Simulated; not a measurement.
# S2KCr, PBEsol +U with spin-orbit coupling: a self-consistent calculation at fixed positions

Program: an electronic-structure code (development build), plane waves with its own PAW datasets. The cell is strained, with displaced atoms. It was generated, and needn't be a real material.

## Input

Lengths are in Å, energies in eV and positions fractional. Keys for the starting density, mixing and convergence are left out.

```yaml
crystal:
  lattice:
    - [3.703194, 0.006262, 0.04438]
    - [-1.846173, 3.069253, -0.033465]
    - [0.082903, -2.073635, 6.84975]
  atoms:
    - { symbol: S, position: [0.312838, 0.589409, 0.857845] }
    - { symbol: S, position: [0.793262, 0.444434, 0.188358] }
    - { symbol: K, position: [0.416261, 0.935339, 0.470904] }
    - { symbol: Cr, position: [0.995243, 0.984367, 0.014836], spin: 3, spin_axis: [0.01158, -0.28973, 0.95704] }
kpoints:
  mp_grid: { grid: [6, 6, 3], shift: [0.5, 0.0, 0.5] }
magnetization:
  noncollinear: true
  spin_orbit: true
scf:
  occupations: { method: fermi_dirac, width: 0.0515 }
hamiltonian:
  pseudopotentials: { kind: paw_fr }
  xc: pbesol
  hubbard:
    projectors: all-electron-ortho-atomic
    sites: [{ species: Cr, l: d, u: 5.33, j: 0.92 }]
basis:
  ecutwfc: 420
```

## Result

- Free energy: -6635.7449 eV per cell, -1658.9362 eV per atom (its zero depends on the PAW datasets)
- Energy extrapolated to zero smearing: -6635.7449 eV per cell
- Valence electrons: 35
- k-points at the start of the run: 108
- Spin: spinor wavefunctions
- Total spin moment of the cell: about (0.0, -0.9, 2.9) μB

Electrons near each atom are the smooth valence density's integral over a sphere (radii in Å: S 1.32, K 1.40, Cr 1.40). The spheres may overlap, only waves up to 11 Å⁻¹ are summed, and the values aren't ionic charges. The spin moments are the program's own, under a smooth weight round each atom that overlaps its neighbours', so an atom can show some of a neighbour's spin and they needn't add up to the total.

| Atom | Electrons | Spin moment (x, y, z), μB |
|---|---|---|
| S 1 | 5.49 | 0.00, 0.00, 0.00 |
| S 2 | 5.57 | 0.00, -0.01, 0.01 |
| K 3 | 7.97 | 0.00, 0.00, 0.00 |
| Cr 4 | 13.61 | 0.03, -0.79, 2.62 |

Eigenvalues of the Hubbard occupation matrices (spin and orbital together):

- Cr 4 3d: 0.06 0.06 0.07 0.27 0.33 0.49 0.51 0.98 0.98 0.99

Long-wave Fourier components of the smooth valence density, as its integral over the cell times exp(-iG·r), in electrons:

| h k l | d, Å | Re | Im |
|---|---|---|---|
| 0 0 1 | 6.841 | 10.3 | -3.36 |
| 0 0 2 | 3.420 | 12.0 | 1.05 |
| 1 0 0 | 3.147 | 4.72 | -2.24 |
| 1 -1 0 | 3.117 | 2.22 | -0.82 |
| 1 -1 1 | 3.047 | 9.11 | 2.03 |
| 0 1 -1 | 3.042 | 3.84 | 0.61 |
| 1 0 -1 | 3.019 | 9.34 | 3.79 |
| 0 1 0 | 2.937 | 9.10 | 3.36 |
| 1 0 1 | 2.722 | 15.5 | 0.72 |
| 1 -1 -1 | 2.665 | 15.7 | -0.28 |
| 0 1 -2 | 2.644 | 16.0 | 3.23 |
| 1 -1 2 | 2.538 | 2.30 | -2.87 |
| 1 0 -2 | 2.491 | 0.88 | 1.22 |
| 0 1 1 | 2.451 | 1.93 | -1.45 |

This state isn't known to be the ground state.
